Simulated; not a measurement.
# Tl3YK2H8B2, r2SCAN: a self-consistent calculation at fixed positions

Program: an electronic-structure code (development build), plane waves with its own PAW datasets. The cell is a stack of two films. It was generated, and needn't be a real material.

## Input

Lengths are in Å, energies in eV and positions fractional. Keys for the starting density, mixing and convergence are left out.

```yaml
crystal:
  lattice:
    - [4.709832, -0.040496, 0.045638]
    - [0.040496, -4.846253, 0.008267]
    - [0.115872, -0.020988, 12.289728]
  atoms:
    - { symbol: Tl, position: [0.68131, 0.896005, 0.094127] }
    - { symbol: Tl, position: [0.715283, 0.360735, 0.28829] }
    - { symbol: Tl, position: [0.201527, 0.916181, 0.294065] }
    - { symbol: "Y", position: [0.195303, 0.374877, 0.103206] }
    - { symbol: K, position: [0.613565, 0.575366, 0.450613] }
    - { symbol: K, position: [0.093149, 0.068486, 0.730265] }
    - { symbol: H, position: [0.892911, 0.094735, 0.954519] }
    - { symbol: H, position: [0.601136, 0.770382, 0.666861] }
    - { symbol: H, position: [0.294634, 0.031088, 0.956606] }
    - { symbol: H, position: [0.581818, 0.365849, 0.674112] }
    - { symbol: H, position: [0.794944, 0.568232, 0.798598] }
    - { symbol: H, position: [0.092976, 0.292005, 0.498021] }
    - { symbol: H, position: [0.358226, 0.530596, 0.796661] }
    - { symbol: H, position: [0.092208, 0.848587, 0.507869] }
    - { symbol: B, position: [0.591172, 0.553721, 0.730529] }
    - { symbol: B, position: [0.0824, 0.051851, 0.444291] }
kpoints:
  mp_grid: { grid: [4, 4, 2], shift: [0.0, 0.5, 0.5] }
magnetization:
  spin_polarized: false
scf:
  occupations: { method: fermi_dirac, width: 0.105 }
  lower_state_search: "off"
hamiltonian:
  pseudopotentials: { kind: paw }
  xc: r2scan
basis:
  ecutwfc: 500
```

## Result

- Free energy: -41757.9375 eV per cell, -2609.8711 eV per atom (its zero depends on the PAW datasets)
- Energy extrapolated to zero smearing: -41757.8645 eV per cell
- Valence electrons: 82
- k-points at the start of the run: 16
- Spin: not polarised

Electrons near each atom are the smooth valence density's integral over a sphere (radii in Å: Tl 1.40, Y 1.40, K 1.40, H 0.66, B 1.15). The spheres may overlap, only waves up to 11 Å⁻¹ are summed, and the values aren't ionic charges.

| Atom | Electrons |
|---|---|
| Tl 1 | 11.31 |
| Tl 2 | 11.48 |
| Tl 3 | 11.57 |
| Y 4 | 8.68 |
| K 5 | 8.11 |
| K 6 | 7.80 |
| H 7 | 0.54 |
| H 8 | 0.73 |
| H 9 | 0.54 |
| H 10 | 0.84 |
| H 11 | 0.73 |
| H 12 | 0.70 |
| H 13 | 0.70 |
| H 14 | 0.76 |
| B 15 | 3.33 |
| B 16 | 3.01 |

Long-wave Fourier components of the smooth valence density, as its integral over the cell times exp(-iG·r), in electrons:

| h k l | d, Å | Re | Im |
|---|---|---|---|
| 0 0 1 | 12.288 | -0.44 | -25.2 |
| 0 0 2 | 6.144 | -13.6 | -3.73 |
| 0 1 0 | 4.846 | 4.59 | -1.80 |
| 1 0 0 | 4.709 | -0.15 | 2.68 |
| 0 1 1 | 4.513 | 5.31 | -0.97 |
| 0 1 -1 | 4.503 | 5.79 | -1.75 |
| 1 0 1 | 4.425 | 3.85 | 2.50 |
| 1 0 -1 | 4.369 | -2.88 | -3.56 |
| 0 0 3 | 4.096 | 6.35 | -16.8 |
| 0 1 2 | 3.811 | -3.46 | 2.11 |
| 0 1 -2 | 3.799 | -3.26 | 8.49 |
| 1 0 2 | 3.772 | -4.17 | 4.37 |
| 1 0 -2 | 3.703 | -4.66 | 3.52 |
| 1 1 0 | 3.406 | 8.52 | -16.7 |

This state isn't known to be the ground state.
